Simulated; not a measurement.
# TiP, PBE +U with spin-orbit coupling: a self-consistent calculation at fixed positions

Program: an electronic-structure code (development build), plane waves with its own PAW datasets. The cell is a known structure type with other elements put in, at an estimated volume. It was generated, and needn't be a real material.

## Input

Lengths are in Å, energies in eV and positions fractional. Keys for the starting density, mixing and convergence are left out.

```yaml
crystal:
  lattice:
    - [0.0, 2.485607, 2.485607]
    - [2.485607, 0.0, 2.485607]
    - [2.485607, 2.485607, 0.0]
  atoms:
    - { symbol: Ti, position: [0.0, 0.0, 0.0] }
    - { symbol: P, position: [0.5, 0.5, 0.5] }
kpoints:
  mp_grid: { grid: [6, 6, 6], shift: [0.0, 0.0, 0.0] }
magnetization:
  noncollinear: true
  spin_orbit: true
scf:
  occupations: { method: gaussian, width: 0.122 }
hamiltonian:
  pseudopotentials: { kind: paw_fr }
  xc: pbe
  hubbard:
    projectors: all-electron-ortho-atomic
    sites: [{ species: Ti, l: d, u_eff: 7.43 }]
basis:
  ecutwfc: 420
```

## Result

- Free energy: -3250.4927 eV per cell, -1625.2464 eV per atom (its zero depends on the PAW datasets)
- Energy extrapolated to zero smearing: -3250.4894 eV per cell
- Valence electrons: 17
- k-points at the start of the run: 112 (the crystal's symmetry wasn't imposed)
- Spin: spinor wavefunctions, with every site's spin moment under 0.01 μB

Electrons near each atom are the smooth valence density's integral over a sphere (radii in Å: Ti 1.40, P 1.39). The spheres may overlap, only waves up to 11 Å⁻¹ are summed, and the values aren't ionic charges.

| Atom | Electrons |
|---|---|
| Ti 1 | 11.03 |
| P 2 | 5.02 |

Eigenvalues of the Hubbard occupation matrices (spin and orbital together):

- Ti 1 3d: 0.08 0.08 0.08 0.08 0.19 0.19 0.29 0.29 0.72 0.72

Long-wave Fourier components of the smooth valence density, as the integral over the cell of the density times exp(-iG·r), in electrons:

| h k l | d, Å | Re | Im |
|---|---|---|---|
| 0 0 1 | 2.870 | 5.29 | 0.00 |
| 0 1 0 | 2.870 | 5.29 | 0.00 |
| 1 0 0 | 2.870 | 5.29 | 0.00 |
| 1 1 1 | 2.870 | 5.29 | 0.00 |
| 0 1 1 | 2.486 | 7.24 | 0.00 |
| 1 0 1 | 2.486 | 7.24 | 0.00 |
| 1 1 0 | 2.486 | 7.24 | 0.00 |
| 0 1 -1 | 1.758 | 4.02 | 0.00 |
| 1 0 -1 | 1.758 | 4.03 | 0.00 |
| 1 1 2 | 1.758 | 4.03 | 0.00 |
| 1 2 1 | 1.758 | 4.02 | 0.00 |
| 1 -1 0 | 1.758 | 4.02 | 0.00 |
| 2 1 1 | 1.758 | 4.03 | 0.00 |
| 0 1 2 | 1.499 | 3.20 | 0.00 |

A later search on this cell and these settings reached a state 505 meV per atom lower, so the state above isn't the ground state.
